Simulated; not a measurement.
# O2Tb2Se, HSE06: a self-consistent calculation at fixed positions

Program: an electronic-structure code (development build), plane waves with its own PAW datasets. The cell is a known structure type with other elements put in, at an estimated volume. It was generated, and needn't be a real material.

## Input

Lengths are in Å, energies in eV and positions fractional. Keys for the starting density, mixing and convergence are left out.

```yaml
crystal:
  lattice:
    - [3.860381, 0.0, 0.0]
    - [-1.930191, 3.34319, 0.0]
    - [0.0, 0.0, 6.864597]
  atoms:
    - { symbol: O, position: [0.3333, 0.6667, 0.62], spin: 0.0 }
    - { symbol: O, position: [0.6667, 0.3333, 0.38], spin: 0.0 }
    - { symbol: Tb, position: [0.3333, 0.6667, 0.29], spin: 6.0 }
    - { symbol: Tb, position: [0.6667, 0.3333, 0.71], spin: -6.0 }
    - { symbol: Se, position: [0.0, 0.0, 0.0], spin: 0.0 }
kpoints:
  mp_grid: { grid: [5, 5, 3], shift: [0, 0, 0] }
magnetization:
  spin_polarized: true
scf:
  occupations: { method: fermi_dirac }
hamiltonian:
  pseudopotentials: { kind: paw }
  xc: hse06
basis:
  ecutwfc: 420
```

## Result

- Free energy: -26506.9959 eV per cell, -5301.3992 eV per atom (its zero depends on the PAW datasets)
- Energy extrapolated to zero smearing: -26506.9959 eV per cell
- Valence electrons: 66
- k-points at the start of the run: 24
- Spin: collinear
- Total spin moment of the cell: about 0.0 μB

Electrons near each atom are the smooth valence density's integral over a sphere (radii in Å: O 0.95, Tb 1.40, Se 1.40). The spheres may overlap, only waves up to 11 Å⁻¹ are summed, and the values aren't ionic charges. The spin moments are the program's own, from other spheres that don't overlap.

| Atom | Electrons | Spin moment, μB |
|---|---|---|
| O 1 | 5.75 | 0.01 |
| O 2 | 5.75 | -0.01 |
| Tb 3 | 16.74 | 5.91 |
| Tb 4 | 16.74 | -5.91 |
| Se 5 | 15.25 | 0.00 |

Long-wave Fourier components of the smooth valence density, as its integral over the cell times exp(-iG·r), in electrons:

| h k l | d, Å | Re | Im |
|---|---|---|---|
| 0 0 1 | 6.865 | -1.89 | 0.00 |
| 0 0 2 | 3.432 | -9.57 | 0.00 |
| 1 0 0 | 3.343 | -5.67 | 0.00 |
| 0 1 0 | 3.343 | -5.67 | 0.00 |
| 1 -1 0 | 3.343 | -5.69 | 0.00 |
| 0 1 1 | 3.006 | 31.1 | 0.00 |
| 0 1 -1 | 3.006 | 3.40 | 0.00 |
| 1 0 1 | 3.006 | 3.40 | 0.00 |
| 1 0 -1 | 3.006 | 31.1 | 0.00 |
| 1 -1 1 | 3.006 | 31.1 | 0.00 |
| 1 -1 -1 | 3.006 | 3.41 | 0.00 |
| 0 1 2 | 2.395 | 15.9 | 0.00 |
| 0 1 -2 | 2.395 | 18.5 | 0.00 |
| 1 0 2 | 2.395 | 18.5 | 0.00 |

This state isn't known to be the ground state. A hybrid can settle in a wrong state on a partly filled d or f shell, so these values are doubtful.
